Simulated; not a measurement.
# Ag6Be12C8Ni2BaP2, PBE: a self-consistent calculation at fixed positions

Program: an electronic-structure code (development build), plane waves with its own PAW datasets. The cell is a stack of two films. It was generated, and needn't be a real material.

## Input

Lengths are in Å, energies in eV and positions fractional. Keys for the starting density, mixing and convergence are left out.

```yaml
crystal:
  lattice:
    - [4.639796, 0.102509, -0.097426]
    - [-2.489015, -7.914733, 0.286743]
    - [-0.22504, -0.333268, 10.82136]
  atoms:
    - { symbol: Ag, position: [0.173095, 0.55338, 0.074992] }
    - { symbol: Ag, position: [0.450828, 0.099394, 0.243594] }
    - { symbol: Ag, position: [0.721723, 0.645976, 0.412042] }
    - { symbol: Ag, position: [0.354914, 0.915393, 0.033129] }
    - { symbol: Ag, position: [0.633865, 0.460114, 0.202067] }
    - { symbol: Ag, position: [0.905362, 0.011048, 0.368887] }
    - { symbol: Be, position: [0.90027, 0.013632, 0.135842] }
    - { symbol: Be, position: [0.172423, 0.551523, 0.30275] }
    - { symbol: Be, position: [0.449245, 0.099984, 0.471196] }
    - { symbol: Be, position: [0.268966, 0.239362, 0.051824] }
    - { symbol: Be, position: [0.533952, 0.780728, 0.223115] }
    - { symbol: Be, position: [0.812255, 0.328614, 0.387337] }
    - { symbol: Be, position: [0.752262, 0.231025, 0.054502] }
    - { symbol: Be, position: [0.038956, 0.784648, 0.217722] }
    - { symbol: Be, position: [0.30898, 0.319744, 0.389234] }
    - { symbol: Be, position: [0.770468, 0.736444, 0.05239] }
    - { symbol: Be, position: [0.042831, 0.284189, 0.22218] }
    - { symbol: Be, position: [0.314984, 0.829159, 0.387126] }
    - { symbol: C, position: [0.757397, 0.160214, 0.801387] }
    - { symbol: C, position: [0.200619, 0.126856, 0.936771] }
    - { symbol: C, position: [0.260235, 0.196052, 0.649587] }
    - { symbol: C, position: [0.425149, 0.901769, 0.608221] }
    - { symbol: C, position: [0.440948, 0.828815, 0.888227] }
    - { symbol: C, position: [0.918059, 0.851653, 0.768648] }
    - { symbol: Ni, position: [0.337983, 0.018111, 0.778273] }
    - { symbol: Ni, position: [0.852216, 0.039404, 0.640134] }
    - { symbol: Ba, position: [0.088519, 0.523853, 0.709419] }
    - { symbol: P, position: [0.916563, 0.184248, 0.942853] }
    - { symbol: P, position: [0.706887, 0.764079, 0.879554] }
    - { symbol: C, position: [0.565954, 0.474992, 0.557123] }
    - { symbol: C, position: [0.616602, 0.575547, 0.855047] }
kpoints:
  mp_grid: { grid: [4, 3, 2], shift: [0.0, 0.5, 0.0] }
magnetization:
  spin_polarized: false
scf:
  occupations: { method: fermi_dirac }
  lower_state_search: "off"
hamiltonian:
  pseudopotentials: { kind: paw }
  xc: pbe
basis:
  ecutwfc: 420
```

## Result

- Free energy: -67769.0911 eV per cell, -2186.0997 eV per atom (its zero depends on the PAW datasets)
- Energy extrapolated to zero smearing: -67768.8901 eV per cell
- Valence electrons: 226
- k-points at the start of the run: 14
- Spin: not polarised

Electrons near each atom are the smooth valence density's integral over a sphere (radii in Å: Ag 1.40, Be 1.31, C 1.06, Ni 1.38, Ba 1.40, P 1.39). The spheres may overlap, only waves up to 11 Å⁻¹ are summed, and the values aren't ionic charges.

| Atom | Electrons |
|---|---|
| Ag 1 | 18.12 |
| Ag 2 | 18.31 |
| Ag 3 | 18.27 |
| Ag 4 | 18.57 |
| Ag 5 | 18.26 |
| Ag 6 | 18.18 |
| Be 7 | 2.02 |
| Be 8 | 1.96 |
| Be 9 | 1.84 |
| Be 10 | 3.02 |
| Be 11 | 2.07 |
| Be 12 | 1.86 |
| Be 13 | 2.90 |
| Be 14 | 2.09 |
| Be 15 | 1.90 |
| Be 16 | 2.28 |
| Be 17 | 2.10 |
| Be 18 | 1.76 |
| C 19 | 3.80 |
| C 20 | 4.21 |
| C 21 | 3.30 |
| C 22 | 3.32 |
| C 23 | 4.26 |
| C 24 | 3.94 |
| Ni 25 | 18.17 |
| Ni 26 | 17.89 |
| Ba 27 | 7.37 |
| P 28 | 6.66 |
| P 29 | 7.65 |
| C 30 | 3.30 |
| C 31 | 3.88 |

Long-wave Fourier components of the smooth valence density, as its integral over the cell times exp(-iG·r), in electrons:

| h k l | d, Å | Re | Im |
|---|---|---|---|
| 0 0 1 | 10.800 | 12.2 | -19.3 |
| 0 1 0 | 7.847 | 37.2 | 6.43 |
| 0 1 1 | 6.537 | -8.52 | 31.0 |
| 0 1 -1 | 6.176 | -5.76 | -22.2 |
| 0 0 2 | 5.400 | -22.3 | -4.03 |
| 0 1 2 | 4.578 | -26.4 | 37.7 |
| 1 -1 0 | 4.495 | 0.42 | -13.0 |
| 1 0 0 | 4.395 | -15.5 | 4.09 |
| 0 1 -2 | 4.329 | -3.21 | 10.1 |
| 1 -1 -1 | 4.235 | -23.3 | -0.24 |
| 1 0 -1 | 4.101 | -27.8 | -55.1 |
| 1 -1 1 | 4.070 | -55.9 | -13.0 |
| 1 0 1 | 4.041 | -2.03 | -27.6 |
| 0 2 0 | 3.924 | 69.2 | -32.5 |

This state isn't known to be the ground state.
